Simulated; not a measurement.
# Hg5Br4S4Cu3, a composed functional: a self-consistent calculation at fixed positions

Program: an electronic-structure code (development build), plane waves with its own PAW datasets. The cell is a crystal's, with a point defect. It was generated, and needn't be a real material.

## Input

Lengths are in Å, energies in eV and positions fractional. Keys for the starting density, mixing and convergence are left out.

```yaml
crystal:
  lattice:
    - [10.36688, -0.065179, 0.096378]
    - [-0.059805, 9.321184, -0.000609]
    - [0.039846, -0.000275, 4.220598]
  atoms:
    - { symbol: Hg, position: [0.242934, 0.213375, 0.506511] }
    - { symbol: Hg, position: [0.756352, 0.777235, 0.498817] }
    - { symbol: Br, position: [0.248245, 0.978993, 0.989997] }
    - { symbol: Br, position: [0.7533, 0.020456, 0.998154] }
    - { symbol: Hg, position: [0.49909, 0.495605, 0.496453] }
    - { symbol: Hg, position: [0.002409, 0.503651, 0.497656] }
    - { symbol: S, position: [0.486625, 0.246726, 0.511485] }
    - { symbol: S, position: [0.511093, 0.765464, 0.502875] }
    - { symbol: S, position: [0.987455, 0.75431, 0.508768] }
    - { symbol: S, position: [0.011971, 0.250227, 0.492511] }
    - { symbol: Br, position: [0.257643, 0.524316, 0.004161] }
    - { symbol: Br, position: [0.74752, 0.460839, 0.988749] }
    - { symbol: Cu, position: [0.57706, 0.206416, 0.985847] }
    - { symbol: Cu, position: [0.426295, 0.798565, 0.005801] }
    - { symbol: Hg, position: [0.074686, 0.798524, 0.004042] }
    - { symbol: Cu, position: [0.917766, 0.211471, 0.997955] }
kpoints:
  mp_grid: { grid: [2, 2, 4], shift: [0.5, 0.0, 0.5] }
magnetization:
  spin_polarized: false
scf:
  occupations: { method: fermi_dirac }
  lower_state_search: "off"
hamiltonian:
  pseudopotentials: { kind: paw }
  xc: { exchange: r2scan, correlation: pbe }
basis:
  ecutwfc: 500
```

## Result

- Free energy: -103818.9074 eV per cell, -6488.6817 eV per atom (its zero depends on the PAW datasets)
- Energy extrapolated to zero smearing: -103818.8743 eV per cell
- Valence electrons: 209
- k-points at the start of the run: 8
- Spin: not polarised

Electrons near each atom are the smooth valence density's integral over a sphere (radii in Å: Hg 1.40, Br 1.40, S 1.32, Cu 1.40). The spheres may overlap, only waves up to 11 Å⁻¹ are summed, and the values aren't ionic charges.

| Atom | Electrons |
|---|---|
| Hg 1 | 18.53 |
| Hg 2 | 18.55 |
| Br 3 | 6.24 |
| Br 4 | 6.17 |
| Hg 5 | 18.55 |
| Hg 6 | 18.61 |
| S 7 | 5.46 |
| S 8 | 5.37 |
| S 9 | 5.69 |
| S 10 | 5.46 |
| Br 11 | 6.07 |
| Br 12 | 6.06 |
| Cu 13 | 18.37 |
| Cu 14 | 18.41 |
| Hg 15 | 18.82 |
| Cu 16 | 18.39 |

Long-wave Fourier components of the smooth valence density, as its integral over the cell times exp(-iG·r), in electrons:

| h k l | d, Å | Re | Im |
|---|---|---|---|
| 1 0 0 | 10.365 | 1.47 | 0.47 |
| 0 1 0 | 9.321 | -8.77 | -0.51 |
| 1 -1 0 | 6.975 | 0.79 | -1.89 |
| 1 1 0 | 6.887 | -1.07 | 0.01 |
| 2 0 0 | 5.182 | 35.7 | 0.98 |
| 0 2 0 | 4.660 | -52.1 | 2.43 |
| 2 -1 0 | 4.554 | -24.7 | -1.41 |
| 2 1 0 | 4.505 | -29.5 | 1.07 |
| 1 -2 0 | 4.271 | -3.53 | -1.58 |
| 1 2 0 | 4.230 | 1.80 | -4.87 |
| 0 0 1 | 4.220 | 5.00 | 1.55 |
| 1 0 1 | 3.934 | -3.29 | 0.73 |
| 1 0 -1 | 3.883 | -1.93 | 2.88 |
| 0 1 1 | 3.844 | 43.5 | -1.07 |

This state isn't known to be the ground state.
